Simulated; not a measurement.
# Sn3PdSr, PBE: a self-consistent calculation at fixed positions

Program: an electronic-structure code (development build), plane waves with its own PAW datasets. The cell is a known structure type with other elements put in, then strained and with its atoms displaced. It was generated, and needn't be a real material.

## Input

Lengths are in Å, energies in eV and positions fractional. Keys for the starting density, mixing and convergence are left out.

```yaml
crystal:
  lattice:
    - [-0.018396, 4.599528, -0.13731]
    - [4.634339, -0.018396, 0.05019]
    - [2.250369, 2.448153, -5.331499]
  atoms:
    - { symbol: Sn, position: [0.743268, 0.261927, 0.501427] }
    - { symbol: Sn, position: [0.267984, 0.772414, 0.48027] }
    - { symbol: Sn, position: [0.451835, 0.446471, 0.118268] }
    - { symbol: Pd, position: [0.648908, 0.651182, 0.68231] }
    - { symbol: Sr, position: [0.001247, 0.95553, 0.006696] }
kpoints:
  mp_grid: { grid: [5, 4, 4], shift: [0.5, 0.0, 0.0] }
magnetization:
  spin_polarized: false
scf:
  occupations: { method: fermi_dirac }
  lower_state_search: "off"
hamiltonian:
  pseudopotentials: { kind: paw }
  xc: pbe
basis:
  ecutwfc: 420
```

## Result

- Free energy: -28590.9687 eV per cell, -5718.1937 eV per atom (its zero depends on the PAW datasets)
- Energy extrapolated to zero smearing: -28590.9453 eV per cell
- Valence electrons: 70
- k-points at the start of the run: 42
- Spin: not polarised

Electrons near each atom are the smooth valence density's integral over a sphere (radii in Å: Sn 1.40, Pd 1.40, Sr 1.40). The spheres may overlap, only waves up to 11 Å⁻¹ are summed, and the values aren't ionic charges.

| Atom | Electrons |
|---|---|
| Sn 1 | 12.48 |
| Sn 2 | 12.46 |
| Sn 3 | 12.56 |
| Pd 4 | 17.88 |
| Sr 5 | 8.12 |

Long-wave Fourier components of the smooth valence density, as its integral over the cell times exp(-iG·r), in electrons:

| h k l | d, Å | Re | Im |
|---|---|---|---|
| 0 0 1 | 5.280 | -13.3 | 4.73 |
| 1 0 1 | 4.307 | -9.80 | -8.49 |
| 0 1 0 | 4.277 | -11.3 | 10.0 |
| 0 1 1 | 4.210 | -9.78 | -6.84 |
| 1 0 0 | 4.123 | -13.5 | 8.38 |
| 1 -1 0 | 3.273 | 8.56 | -2.84 |
| 1 1 1 | 3.251 | 8.47 | 3.12 |
| 1 0 2 | 2.878 | 13.5 | 5.99 |
| 1 -1 1 | 2.857 | 20.4 | 5.31 |
| 0 1 -1 | 2.832 | 9.77 | -3.04 |
| 1 1 2 | 2.802 | 18.9 | 4.08 |
| 0 1 2 | 2.775 | 10.3 | 6.65 |
| 1 1 0 | 2.735 | 21.3 | -6.81 |
| 1 0 -1 | 2.717 | 12.9 | -4.28 |

This state isn't known to be the ground state.
